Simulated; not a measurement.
# Ga3O7As, r2SCAN: a self-consistent calculation at fixed positions

Program: an electronic-structure code (development build), plane waves with its own PAW datasets. The cell is disordered. It was generated, and needn't be a real material.

## Input

Lengths are in Å, energies in eV and positions fractional. Keys for the starting density, mixing and convergence are left out.

```yaml
crystal:
  lattice:
    - [5.275552, 0.341218, -0.063085]
    - [0.856951, 5.320349, -0.127627]
    - [0.263972, 0.626162, 4.92781]
  atoms:
    - { symbol: Ga, position: [0.70038, 0.075195, 0.278114] }
    - { symbol: Ga, position: [0.713765, 0.602257, 0.104732] }
    - { symbol: Ga, position: [0.203269, 0.395579, 0.334669] }
    - { symbol: O, position: [0.00644, 0.307231, 0.85873] }
    - { symbol: O, position: [0.275347, 0.837531, 0.055634] }
    - { symbol: O, position: [0.387177, 0.821828, 0.629184] }
    - { symbol: O, position: [0.034638, 0.039971, 0.60992] }
    - { symbol: O, position: [0.091946, 0.688775, 0.800372] }
    - { symbol: O, position: [0.791681, 0.375555, 0.540496] }
    - { symbol: O, position: [0.766766, 0.724992, 0.617626] }
    - { symbol: As, position: [0.442391, 0.328016, 0.828877] }
kpoints:
  mp_grid: { grid: [4, 4, 4], shift: [0.0, 0.5, 0.5] }
magnetization:
  spin_polarized: false
scf:
  occupations: { method: fermi_dirac, width: 0.0521 }
  lower_state_search: "off"
hamiltonian:
  pseudopotentials: { kind: paw }
  xc: r2scan
basis:
  ecutwfc: 500
```

## Result

- Free energy: -20186.6340 eV per cell, -1835.1485 eV per atom (its zero depends on the PAW datasets)
- Energy extrapolated to zero smearing: -20186.5994 eV per cell
- Valence electrons: 96
- k-points at the start of the run: 32
- Spin: not polarised

Electrons near each atom are the smooth valence density's integral over a sphere (radii in Å: Ga 1.40, O 0.95, As 1.40). The spheres may overlap, only waves up to 11 Å⁻¹ are summed, and the values aren't ionic charges.

| Atom | Electrons |
|---|---|
| Ga 1 | 11.67 |
| Ga 2 | 11.65 |
| Ga 3 | 11.61 |
| O 4 | 5.36 |
| O 5 | 5.30 |
| O 6 | 5.28 |
| O 7 | 5.30 |
| O 8 | 5.28 |
| O 9 | 5.43 |
| O 10 | 5.35 |
| As 11 | 13.62 |

Long-wave Fourier components of the smooth valence density, as its integral over the cell times exp(-iG·r), in electrons:

| h k l | d, Å | Re | Im |
|---|---|---|---|
| 0 1 0 | 5.228 | -11.9 | -6.79 |
| 1 0 0 | 5.153 | -2.46 | 3.59 |
| 0 0 1 | 4.943 | 0.39 | 3.51 |
| 1 1 0 | 4.152 | -3.33 | 3.49 |
| 0 1 1 | 3.788 | -8.19 | 1.52 |
| 1 0 1 | 3.614 | 3.22 | 0.01 |
| 1 0 -1 | 3.522 | -16.3 | -3.19 |
| 0 1 -1 | 3.424 | -5.10 | 6.20 |
| 1 1 1 | 3.350 | 4.14 | 5.98 |
| 1 -1 0 | 3.324 | 3.28 | 0.94 |
| 1 1 -1 | 3.032 | -2.20 | -9.06 |
| 1 -1 -1 | 2.821 | -11.0 | -15.2 |
| 1 -1 1 | 2.700 | 15.8 | -6.09 |
| 0 2 0 | 2.614 | -5.82 | 8.22 |

This state isn't known to be the ground state.
